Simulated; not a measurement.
# Pb2Al4Cl8, r2SCAN: a self-consistent calculation at fixed positions

Program: an electronic-structure code (development build), plane waves with its own PAW datasets. The cell is a known structure type with other elements put in, then strained and with its atoms displaced. It was generated, and needn't be a real material.

## Input

Lengths are in Å, energies in eV and positions fractional. Keys for the starting density, mixing and convergence are left out.

```yaml
crystal:
  lattice:
    - [3.248806, -0.046259, 5.132653]
    - [0.120707, 10.433745, -0.16484]
    - [-3.104518, -0.121441, 5.32315]
  atoms:
    - { symbol: Pb, position: [0.932751, 0.743578, 0.038884] }
    - { symbol: Pb, position: [0.072452, 0.244982, 0.954076] }
    - { symbol: Al, position: [0.659893, 0.947802, 0.634091] }
    - { symbol: Al, position: [0.361756, 0.062157, 0.288731] }
    - { symbol: Al, position: [0.346235, 0.456426, 0.298739] }
    - { symbol: Al, position: [0.648632, 0.552867, 0.640046] }
    - { symbol: Cl, position: [0.622516, 0.941501, 0.978207] }
    - { symbol: Cl, position: [0.606312, 0.567405, 0.010346] }
    - { symbol: Cl, position: [0.998377, 0.992759, 0.365772] }
    - { symbol: Cl, position: [0.988305, 0.493491, 0.365186] }
    - { symbol: Cl, position: [0.402446, 0.05265, 0.615121] }
    - { symbol: Cl, position: [0.386823, 0.436674, 0.614728] }
    - { symbol: Cl, position: [0.367905, 0.252321, 0.167392] }
    - { symbol: Cl, position: [0.634096, 0.748254, 0.544937] }
kpoints:
  mp_grid: { grid: [4, 2, 4], shift: [0.0, 0.0, 0.5] }
magnetization:
  spin_polarized: false
scf:
  occupations: { method: fermi_dirac }
  lower_state_search: "off"
hamiltonian:
  pseudopotentials: { kind: paw }
  xc: r2scan
basis:
  ecutwfc: 500
```

## Result

- Free energy: -34669.8324 eV per cell, -2476.4166 eV per atom (its zero depends on the PAW datasets)
- Energy extrapolated to zero smearing: -34669.6567 eV per cell
- Valence electrons: 96
- k-points at the start of the run: 16
- Spin: not polarised

Electrons near each atom are the smooth valence density's integral over a sphere (radii in Å: Pb 1.40, Al 1.40, Cl 1.28). The spheres may overlap, only waves up to 11 Å⁻¹ are summed, and the values aren't ionic charges.

| Atom | Electrons |
|---|---|
| Pb 1 | 12.03 |
| Pb 2 | 12.05 |
| Al 3 | 3.50 |
| Al 4 | 2.80 |
| Al 5 | 3.00 |
| Al 6 | 3.07 |
| Cl 7 | 6.45 |
| Cl 8 | 6.43 |
| Cl 9 | 6.47 |
| Cl 10 | 6.49 |
| Cl 11 | 6.51 |
| Cl 12 | 6.48 |
| Cl 13 | 6.43 |
| Cl 14 | 6.45 |

Long-wave Fourier components of the smooth valence density, as its integral over the cell times exp(-iG·r), in electrons:

| h k l | d, Å | Re | Im |
|---|---|---|---|
| 0 1 0 | 10.428 | -0.08 | 0.40 |
| 0 0 1 | 5.468 | 11.5 | -4.15 |
| 1 0 0 | 5.392 | 3.11 | 0.80 |
| 1 0 1 | 5.226 | 11.7 | -6.41 |
| 0 2 0 | 5.214 | -1.39 | -0.85 |
| 0 1 -1 | 4.917 | -0.21 | -2.50 |
| 1 1 0 | 4.797 | -23.4 | 0.52 |
| 1 -1 0 | 4.782 | 23.1 | 0.25 |
| 0 1 1 | 4.771 | 0.14 | 0.17 |
| 1 -1 1 | 4.732 | -1.75 | -1.42 |
| 1 1 1 | 4.614 | 0.55 | 0.05 |
| 0 2 -1 | 3.844 | -21.5 | -2.28 |
| 1 2 0 | 3.755 | -12.9 | 0.75 |
| 1 -2 1 | 3.750 | -21.4 | 0.61 |

This state isn't known to be the ground state.
